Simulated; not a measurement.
# SnSe4Cu2Zn, HSE06: a self-consistent calculation at fixed positions

Program: an electronic-structure code (development build), plane waves with its own PAW datasets. The cell is a known structure type with other elements put in, at an estimated volume. It was generated, and needn't be a real material.

## Input

Lengths are in Å, energies in eV and positions fractional. Keys for the starting density, mixing and convergence are left out.

```yaml
crystal:
  lattice:
    - [0.0, 5.659459, 0.0]
    - [5.659459, 0.0, 0.0]
    - [2.82973, 2.82973, -5.543091]
  atoms:
    - { symbol: Sn, position: [0.5, 0.5, 0.0] }
    - { symbol: Se, position: [0.3973, 0.3973, 0.7236] }
    - { symbol: Se, position: [0.6027, 0.1209, 0.2764] }
    - { symbol: Se, position: [0.8791, 0.8791, 0.7236] }
    - { symbol: Se, position: [0.1209, 0.6027, 0.2764] }
    - { symbol: Cu, position: [0.75, 0.25, 0.5] }
    - { symbol: Cu, position: [0.25, 0.75, 0.5] }
    - { symbol: Zn, position: [0.0, 0.0, 0.0] }
kpoints:
  mp_grid: { grid: [2, 2, 2], shift: [0, 0, 0] }
magnetization:
  spin_polarized: false
scf:
  occupations: { method: cold, width: 0.1876 }
hamiltonian:
  pseudopotentials: { kind: paw }
  xc: hse06
basis:
  ecutwfc: 420
```

## Result

The hybrid ran on the mesh above. Its free energy and density were then corrected to a 4×4×3 mesh, by adding the change that a PBE run showed between the two meshes.

- Free energy: -44481.3577 eV per cell, -5560.1697 eV per atom (its zero depends on the PAW datasets)
- Valence electrons: 128
- k-points at the start of the run: 4
- Spin: not polarised

Electrons near each atom are the smooth valence density's integral over a sphere (radii in Å: Sn 1.40, Se 1.40, Cu 1.40, Zn 1.40). The spheres may overlap, only waves up to 11 Å⁻¹ are summed, and the values aren't ionic charges.

| Atom | Electrons |
|---|---|
| Sn 1 | 12.40 |
| Se 2 | 15.23 |
| Se 3 | 15.23 |
| Se 4 | 15.23 |
| Se 5 | 15.23 |
| Cu 6 | 18.78 |
| Cu 7 | 18.78 |
| Zn 8 | 11.03 |

Long-wave Fourier components of the smooth valence density, as its integral over the cell times exp(-iG·r), in electrons:

| h k l | d, Å | Re | Im |
|---|---|---|---|
| 0 0 1 | 5.543 | -22.1 | 0.00 |
| 0 1 0 | 5.041 | -2.81 | 0.00 |
| 0 1 1 | 5.041 | -2.81 | 0.00 |
| 1 0 0 | 5.041 | -2.81 | 0.00 |
| 1 0 1 | 5.041 | -2.81 | 0.00 |
| 1 -1 0 | 4.002 | -13.0 | 0.00 |
| 1 1 1 | 4.002 | -13.0 | 0.00 |
| 1 1 2 | 3.245 | 47.6 | -45.0 |
| 1 -1 -1 | 3.245 | 47.6 | -45.0 |
| 1 1 0 | 3.245 | 47.6 | 45.0 |
| 1 -1 1 | 3.245 | 47.6 | 45.0 |
| 0 1 2 | 3.094 | 2.50 | 0.00 |
| 1 0 2 | 3.094 | 2.50 | 0.00 |
| 0 1 -1 | 3.094 | 2.50 | 0.00 |

This state isn't known to be the ground state.
